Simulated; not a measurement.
# Li2As2Se4S, a composed functional: a self-consistent calculation at fixed positions

Program: an electronic-structure code (development build), plane waves with its own PAW datasets. The cell is a crystal's, with a point defect. It was generated, and needn't be a real material.

## Input

Lengths are in Å, energies in eV and positions fractional. Keys for the starting density, mixing and convergence are left out.

```yaml
crystal:
  lattice:
    - [6.02311, -0.016613, -0.000665]
    - [-0.17689, 5.78349, -0.039131]
    - [-0.087762, -0.315542, 5.846992]
  atoms:
    - { symbol: Li, position: [0.280077, 0.710528, 0.061324] }
    - { symbol: Li, position: [0.726493, 0.279129, 0.93595] }
    - { symbol: As, position: [0.194172, 0.246049, 0.472789] }
    - { symbol: As, position: [0.806328, 0.758427, 0.548362] }
    - { symbol: Se, position: [0.248826, 0.736312, 0.489664] }
    - { symbol: Se, position: [0.764623, 0.257121, 0.488647] }
    - { symbol: Se, position: [0.253334, 0.268235, 0.024493] }
    - { symbol: Se, position: [0.742382, 0.727123, 0.969175] }
    - { symbol: S, position: [0.030605, 0.042406, 0.763622] }
kpoints:
  mp_grid: { grid: [3, 3, 3], shift: [0.0, 0.5, 0.5] }
magnetization:
  spin_polarized: false
scf:
  occupations: { method: gaussian, width: 0.0381 }
  lower_state_search: "off"
hamiltonian:
  pseudopotentials: { kind: paw }
  xc: { exchange: { pbe: 0.44, b88: 0.56 }, correlation: pbe }
basis:
  ecutwfc: 420
```

## Result

- Free energy: -32939.9243 eV per cell, -3659.9916 eV per atom (its zero depends on the PAW datasets)
- Energy extrapolated to zero smearing: -32939.9219 eV per cell
- Valence electrons: 106
- k-points at the start of the run: 14
- Spin: not polarised

Electrons near each atom are the smooth valence density's integral over a sphere (radii in Å: Li 1.40, As 1.40, Se 1.40, S 1.32). The spheres may overlap, only waves up to 11 Å⁻¹ are summed, and the values aren't ionic charges.

| Atom | Electrons |
|---|---|
| Li 1 | 2.57 |
| Li 2 | 2.63 |
| As 3 | 13.83 |
| As 4 | 13.82 |
| Se 5 | 14.90 |
| Se 6 | 14.88 |
| Se 7 | 15.01 |
| Se 8 | 14.96 |
| S 9 | 5.48 |

Long-wave Fourier components of the smooth valence density, as its integral over the cell times exp(-iG·r), in electrons:

| h k l | d, Å | Re | Im |
|---|---|---|---|
| 1 0 0 | 6.019 | 13.5 | -0.93 |
| 0 0 1 | 5.845 | -20.8 | 5.10 |
| 0 1 0 | 5.772 | -1.04 | -1.32 |
| 1 -1 0 | 4.239 | 22.5 | 2.41 |
| 0 1 -1 | 4.238 | 4.39 | -3.66 |
| 1 0 -1 | 4.229 | 0.10 | -3.82 |
| 1 0 1 | 4.158 | -20.9 | 4.48 |
| 1 1 0 | 4.097 | -13.9 | -2.55 |
| 0 1 1 | 3.988 | -10.3 | 3.86 |
| 1 -1 1 | 3.486 | 26.1 | 4.90 |
| 1 1 -1 | 3.444 | -23.3 | 0.06 |
| 1 -1 -1 | 3.380 | 21.1 | -8.00 |
| 1 1 1 | 3.272 | -22.3 | -0.87 |
| 2 0 0 | 3.010 | -59.6 | 0.52 |

This state isn't known to be the ground state.
